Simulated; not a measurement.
# P6Mg4Sn, a composed functional: a self-consistent calculation at fixed positions

Program: an electronic-structure code (development build), plane waves with its own PAW datasets. The cell is a crystal's, with a point defect. It was generated, and needn't be a real material.

## Input

Lengths are in Å, energies in eV and positions fractional. Keys for the starting density, mixing and convergence are left out.

```yaml
crystal:
  lattice:
    - [-0.004852, 0.019118, 4.513386]
    - [0.019597, -6.123613, 2.230492]
    - [7.411039, -0.036412, -2.264802]
  atoms:
    - { symbol: P, position: [0.870394, 0.026866, 0.009158] }
    - { symbol: P, position: [0.543754, 0.508401, 0.510259] }
    - { symbol: P, position: [0.914347, 0.580489, 0.112818] }
    - { symbol: P, position: [0.338608, 0.443855, 0.842954] }
    - { symbol: P, position: [0.55467, 0.076763, 0.329762] }
    - { symbol: P, position: [0.233533, 0.974703, 0.675404] }
    - { symbol: Mg, position: [0.607235, 0.712486, 0.886683] }
    - { symbol: Mg, position: [0.445721, 0.305791, 0.082294] }
    - { symbol: Mg, position: [0.404807, 0.258205, 0.610354] }
    - { symbol: Mg, position: [0.0645, 0.758, 0.395599] }
    - { symbol: Sn, position: [0.898088, 0.233134, 0.866221] }
kpoints:
  mp_grid: { grid: [5, 3, 3], shift: [0.0, 0.0, 0.5] }
magnetization:
  spin_polarized: false
scf:
  occupations: { method: cold, width: 0.024 }
  lower_state_search: "off"
hamiltonian:
  pseudopotentials: { kind: paw }
  xc: { exchange: pbe, correlation: lda }
total_charge: -2
basis:
  ecutwfc: 420
```

## Result

- Free energy: -18421.9697 eV per cell, -1674.7245 eV per atom (its zero depends on the PAW datasets)
- Energy extrapolated to zero smearing: -18421.9699 eV per cell
- Valence electrons: 86
- k-points at the start of the run: 23
- Spin: not polarised

Electrons near each atom are the smooth valence density's integral over a sphere (radii in Å: P 1.39, Mg 1.40, Sn 1.40). The spheres may overlap, only waves up to 11 Å⁻¹ are summed, and the values aren't ionic charges.

| Atom | Electrons |
|---|---|
| P 1 | 5.62 |
| P 2 | 4.69 |
| P 3 | 4.96 |
| P 4 | 5.30 |
| P 5 | 4.54 |
| P 6 | 4.80 |
| Mg 7 | 9.91 |
| Mg 8 | 9.99 |
| Mg 9 | 9.96 |
| Mg 10 | 9.43 |
| Sn 11 | 13.33 |

Long-wave Fourier components of the smooth valence density, as its integral over the cell times exp(-iG·r), in electrons:

| h k l | d, Å | Re | Im |
|---|---|---|---|
| 0 0 1 | 7.409 | 10.6 | 11.9 |
| 0 1 0 | 6.133 | -3.76 | -12.8 |
| 0 1 1 | 4.741 | 5.96 | -8.03 |
| 0 1 -1 | 4.708 | -13.0 | -7.39 |
| 1 0 -1 | 4.088 | 1.89 | 17.2 |
| 1 0 0 | 4.078 | -7.47 | 0.59 |
| 1 1 0 | 4.063 | 4.48 | 10.5 |
| 1 1 -1 | 4.062 | -15.7 | -12.9 |
| 0 0 2 | 3.704 | 9.18 | 9.55 |
| 1 0 -2 | 3.228 | 8.96 | -13.4 |
| 1 0 1 | 3.213 | -3.31 | 8.09 |
| 1 1 1 | 3.211 | 14.8 | -7.93 |
| 1 1 -2 | 3.209 | -11.0 | -3.55 |
| 0 1 2 | 3.181 | -19.3 | 1.60 |

This state isn't known to be the ground state.
